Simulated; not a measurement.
# YRu2Si2, r2SCAN: a self-consistent calculation at fixed positions

Program: an electronic-structure code (development build), plane waves with its own PAW datasets. The cell is strained, with displaced atoms. It was generated, and needn't be a real material.

## Input

Lengths are in Å, energies in eV and positions fractional. Keys for the starting density, mixing and convergence are left out.

```yaml
crystal:
  lattice:
    - [-0.000493, 4.255159, 0.000293]
    - [4.255426, -0.000493, 0.0001]
    - [2.127352, 2.126997, -4.882359]
  atoms:
    - { symbol: "Y", position: [0.981871, 0.021978, 0.008226] }
    - { symbol: Ru, position: [0.749349, 0.238281, 0.53814] }
    - { symbol: Ru, position: [0.260059, 0.755391, 0.484039] }
    - { symbol: Si, position: [0.378724, 0.369297, 0.277335] }
    - { symbol: Si, position: [0.618786, 0.609342, 0.759592] }
kpoints:
  mp_grid: { grid: [5, 5, 4], shift: [0.5, 0.5, 0.0] }
magnetization:
  spin_polarized: false
scf:
  occupations: { method: fermi_dirac, width: 0.0737 }
  lower_state_search: "off"
hamiltonian:
  pseudopotentials: { kind: paw }
  xc: r2scan
basis:
  ecutwfc: 500
```

## Result

- Free energy: -16923.6230 eV per cell, -3384.7246 eV per atom (its zero depends on the PAW datasets)
- Energy extrapolated to zero smearing: -16923.6029 eV per cell
- Valence electrons: 51
- k-points at the start of the run: 51
- Spin: not polarised

Electrons near each atom are the smooth valence density's integral over a sphere (radii in Å: Y 1.40, Ru 1.40, Si 1.40). The spheres may overlap, only waves up to 11 Å⁻¹ are summed, and the values aren't ionic charges.

| Atom | Electrons |
|---|---|
| Y 1 | 8.75 |
| Ru 2 | 15.36 |
| Ru 3 | 15.36 |
| Si 4 | 3.84 |
| Si 5 | 3.76 |

Long-wave Fourier components of the smooth valence density, as its integral over the cell times exp(-iG·r), in electrons:

| h k l | d, Å | Re | Im |
|---|---|---|---|
| 0 0 1 | 4.883 | -18.3 | 1.43 |
| 0 1 0 | 3.901 | 5.21 | -1.10 |
| 1 0 0 | 3.901 | 3.09 | 0.78 |
| 0 1 1 | 3.901 | 6.97 | -1.30 |
| 1 0 1 | 3.901 | 1.06 | 1.02 |
| 1 -1 0 | 3.009 | -12.2 | 2.15 |
| 1 1 1 | 3.009 | -12.0 | 1.06 |
| 1 0 -1 | 2.586 | 8.51 | 0.95 |
| 0 1 -1 | 2.586 | 1.52 | -0.54 |
| 0 1 2 | 2.585 | 0.51 | -0.63 |
| 1 0 2 | 2.585 | 10.2 | -1.03 |
| 1 -1 -1 | 2.562 | 20.1 | 1.60 |
| 1 -1 1 | 2.562 | 20.1 | -1.06 |
| 1 1 0 | 2.562 | 20.6 | -0.26 |

This state isn't known to be the ground state.
